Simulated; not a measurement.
# Ir4C6Ge2, r2SCAN: a self-consistent calculation at fixed positions

Program: an electronic-structure code (development build), plane waves with its own PAW datasets. The cell is a known structure type with other elements put in, at an estimated volume. It was generated, and needn't be a real material.

## Input

Lengths are in Å, energies in eV and positions fractional. Keys for the starting density, mixing and convergence are left out.

```yaml
crystal:
  lattice:
    - [0.0, 5.78264426, 0.0]
    - [5.03798006, -2.89132163, 0.0]
    - [0.0, 0.0, -4.56925475]
  atoms:
    - { symbol: Ir, position: [0.50742, 0.3352, 0.0] }
    - { symbol: Ir, position: [0.49258, 0.6648, 0.5] }
    - { symbol: Ir, position: [0.17222, 0.6648, 0.0] }
    - { symbol: Ir, position: [0.82778, 0.3352, 0.5] }
    - { symbol: C, position: [0.10277, 0.0, 0.10387] }
    - { symbol: C, position: [0.89723, 0.0, 0.60387] }
    - { symbol: C, position: [0.4304, 0.27192, 0.52397] }
    - { symbol: C, position: [0.5696, 0.72808, 0.02397] }
    - { symbol: C, position: [0.15848, 0.72808, 0.52397] }
    - { symbol: C, position: [0.84152, 0.27192, 0.02397] }
    - { symbol: Ge, position: [0.16296, 0.0, 0.46359] }
    - { symbol: Ge, position: [0.83704, 0.0, 0.96359] }
kpoints:
  mp_grid: { grid: [4, 4, 4], shift: [0.0, 0.0, 0.0] }
magnetization:
  spin_polarized: false
scf:
  occupations: { method: fermi_dirac, width: 0.0918 }
  lower_state_search: "off"
hamiltonian:
  pseudopotentials: { kind: paw }
  xc: r2scan
basis:
  ecutwfc: 500
```

## Result

- Free energy: -57885.7985 eV per cell, -4823.8165 eV per atom (its zero depends on the PAW datasets)
- Energy extrapolated to zero smearing: -57885.7009 eV per cell
- Valence electrons: 120
- k-points at the start of the run: 21
- Spin: not polarised

Electrons near each atom are the smooth valence density's integral over a sphere (radii in Å: Ir 1.40, C 1.06, Ge 1.40). The spheres may overlap, only waves up to 11 Å⁻¹ are summed, and the values aren't ionic charges.

| Atom | Electrons |
|---|---|
| Ir 1 | 16.07 |
| Ir 2 | 16.07 |
| Ir 3 | 16.07 |
| Ir 4 | 16.07 |
| C 5 | 4.45 |
| C 6 | 4.45 |
| C 7 | 4.25 |
| C 8 | 4.25 |
| C 9 | 4.25 |
| C 10 | 4.25 |
| Ge 11 | 16.22 |
| Ge 12 | 16.22 |

Long-wave Fourier components of the smooth valence density, as its integral over the cell times exp(-iG·r), in electrons:

| h k l | d, Å | Re | Im |
|---|---|---|---|
| 0 1 0 | 5.038 | 0.70 | 0.00 |
| 1 0 0 | 5.015 | 0.82 | 0.00 |
| 1 -1 0 | 5.015 | 0.82 | 0.00 |
| 1 0 1 | 3.378 | -4.92 | 2.78 |
| 1 0 -1 | 3.378 | 4.92 | 2.78 |
| 1 -1 1 | 3.378 | -4.92 | 2.78 |
| 1 -1 -1 | 3.378 | 4.92 | 2.78 |
| 1 1 0 | 2.904 | 36.3 | 0.00 |
| 1 -2 0 | 2.904 | 36.3 | 0.00 |
| 2 -1 0 | 2.891 | -31.5 | 0.00 |
| 0 2 0 | 2.519 | -1.60 | 0.00 |
| 2 0 0 | 2.508 | 1.04 | 0.00 |
| 2 -2 0 | 2.508 | 1.04 | 0.00 |
| 1 1 1 | 2.451 | -5.67 | 33.3 |

This state isn't known to be the ground state.
